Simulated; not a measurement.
# Ru2O4, a composed functional: a self-consistent calculation at fixed positions

Program: an electronic-structure code (development build), plane waves with its own PAW datasets. The cell is a known structure type with other elements put in, then strained and with its atoms displaced. It was generated, and needn't be a real material.

## Input

Lengths are in Å, energies in eV and positions fractional. Keys for the starting density, mixing and convergence are left out.

```yaml
crystal:
  lattice:
    - [4.246742, -0.063356, 0.069838]
    - [-0.072947, 4.717467, 0.037797]
    - [0.039183, 0.018419, 2.417586]
  atoms:
    - { symbol: Ru, position: [0.996707, 0.969203, 0.077225] }
    - { symbol: Ru, position: [0.51763, 0.531477, 0.511506] }
    - { symbol: O, position: [0.125933, 0.357987, 0.07265] }
    - { symbol: O, position: [0.82122, 0.594354, 0.985954] }
    - { symbol: O, position: [0.70913, 0.145422, 0.482948] }
    - { symbol: O, position: [0.359554, 0.894702, 0.442371] }
kpoints:
  mp_grid: { grid: [3, 3, 5], shift: [0, 0, 0] }
magnetization:
  spin_polarized: false
scf:
  occupations: { method: cold, width: 0.2146 }
hamiltonian:
  pseudopotentials: { kind: paw }
  xc:
    exchange: pbe
    correlation: pbe
    exx: [{ coeff: 0.278, omega: 0.718 }, { coeff: 0.054 }]
basis:
  ecutwfc: 420
```

## Result

The hybrid ran on the mesh above. Its free energy and density were then corrected to a 4×4×7 mesh, by adding the change that a PBE run showed between the two meshes.

- Free energy: -14017.5454 eV per cell, -2336.2576 eV per atom (its zero depends on the PAW datasets)
- Valence electrons: 56
- k-points at the start of the run: 23
- Spin: not polarised

Electrons near each atom are the smooth valence density's integral over a sphere (radii in Å: Ru 1.40, O 0.95). The spheres may overlap, only waves up to 11 Å⁻¹ are summed, and the values aren't ionic charges.

| Atom | Electrons |
|---|---|
| Ru 1 | 16.80 |
| Ru 2 | 16.80 |
| O 3 | 5.74 |
| O 4 | 6.05 |
| O 5 | 5.87 |
| O 6 | 5.88 |

Long-wave Fourier components of the smooth valence density, as the integral over the cell of the density times exp(-iG·r), in electrons:

| h k l | d, Å | Re | Im |
|---|---|---|---|
| 0 1 0 | 4.715 | -0.25 | 2.78 |
| 1 0 0 | 4.244 | 1.28 | 3.50 |
| 1 -1 0 | 3.204 | 12.6 | 0.01 |
| 1 1 0 | 3.107 | 13.3 | -4.55 |
| 0 0 1 | 2.416 | -1.09 | -5.98 |
| 0 2 0 | 2.358 | 14.1 | 0.15 |
| 0 1 1 | 2.165 | 2.66 | -3.83 |
| 0 1 -1 | 2.136 | 3.22 | 3.87 |
| 1 0 1 | 2.130 | 16.2 | -4.00 |
| 2 0 0 | 2.122 | 7.19 | -0.33 |
| 1 -2 0 | 2.088 | -10.7 | -3.60 |
| 1 0 -1 | 2.071 | 19.1 | 2.81 |
| 1 2 0 | 2.035 | 9.87 | 5.17 |
| 2 -1 0 | 1.958 | 6.05 | 0.02 |

This state isn't known to be the ground state.
